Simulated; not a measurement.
# Lu2O2Br2, r2SCAN50: a self-consistent calculation at fixed positions

Program: an electronic-structure code (development build), plane waves with its own PAW datasets. The cell is a known structure type with other elements put in, then strained and with its atoms displaced. It was generated, and needn't be a real material.

## Input

Lengths are in Å, energies in eV and positions fractional. Keys for the starting density, mixing and convergence are left out.

```yaml
crystal:
  lattice:
    - [3.876285, 0.053842, -0.017623]
    - [0.053842, 3.8765, 0.032215]
    - [-0.033426, 0.061103, 7.521557]
  atoms:
    - { symbol: Lu, position: [0.013139, 0.495457, 0.156373] }
    - { symbol: Lu, position: [0.513991, 0.981662, 0.841775] }
    - { symbol: O, position: [0.005367, 0.986838, 0.003496] }
    - { symbol: O, position: [0.484614, 0.494576, 0.007508] }
    - { symbol: Br, position: [0.021608, 0.515485, 0.65136] }
    - { symbol: Br, position: [0.494322, 0.029246, 0.355098] }
kpoints:
  mp_grid: { grid: [3, 3, 2], shift: [0, 0, 0] }
magnetization:
  spin_polarized: false
scf:
  occupations: { method: cold, width: 0.0235 }
hamiltonian:
  pseudopotentials: { kind: paw }
  xc: r2scan50
basis:
  ecutwfc: 500
```

## Result

The hybrid ran on the mesh above. Its free energy and density were then corrected to a 5×5×3 mesh, by adding the change that an r2SCAN run showed between the two meshes.

- Free energy: -36201.9764 eV per cell, -6033.6627 eV per atom (its zero depends on the PAW datasets)
- Valence electrons: 76
- k-points at the start of the run: 10
- Spin: not polarised

Electrons near each atom are the smooth valence density's integral over a sphere (radii in Å: Lu 1.40, O 0.95, Br 1.40). The spheres may overlap, only waves up to 11 Å⁻¹ are summed, and the values aren't ionic charges.

| Atom | Electrons |
|---|---|
| Lu 1 | 22.84 |
| Lu 2 | 22.74 |
| O 3 | 5.82 |
| O 4 | 5.82 |
| Br 5 | 6.20 |
| Br 6 | 6.19 |

Long-wave Fourier components of the smooth valence density, as its integral over the cell times exp(-iG·r), in electrons:

| h k l | d, Å | Re | Im |
|---|---|---|---|
| 0 0 1 | 7.521 | 29.8 | -0.14 |
| 1 0 0 | 3.875 | 0.00 | -1.31 |
| 0 1 0 | 3.875 | -0.19 | 1.56 |
| 0 0 2 | 3.760 | -6.93 | -0.80 |
| 0 1 1 | 3.468 | -3.44 | 26.3 |
| 1 0 -1 | 3.458 | 2.70 | 24.4 |
| 1 0 1 | 3.432 | -1.98 | -24.9 |
| 0 1 -1 | 3.421 | 2.69 | -23.6 |
| 1 1 0 | 2.779 | -28.8 | 2.15 |
| 0 1 2 | 2.721 | -1.57 | 34.1 |
| 1 0 -2 | 2.711 | 2.97 | 33.4 |
| 1 -1 0 | 2.703 | -27.7 | 4.39 |
| 1 0 2 | 2.686 | -2.58 | -34.1 |
| 0 1 -2 | 2.676 | 1.37 | -34.2 |

This state isn't known to be the ground state.
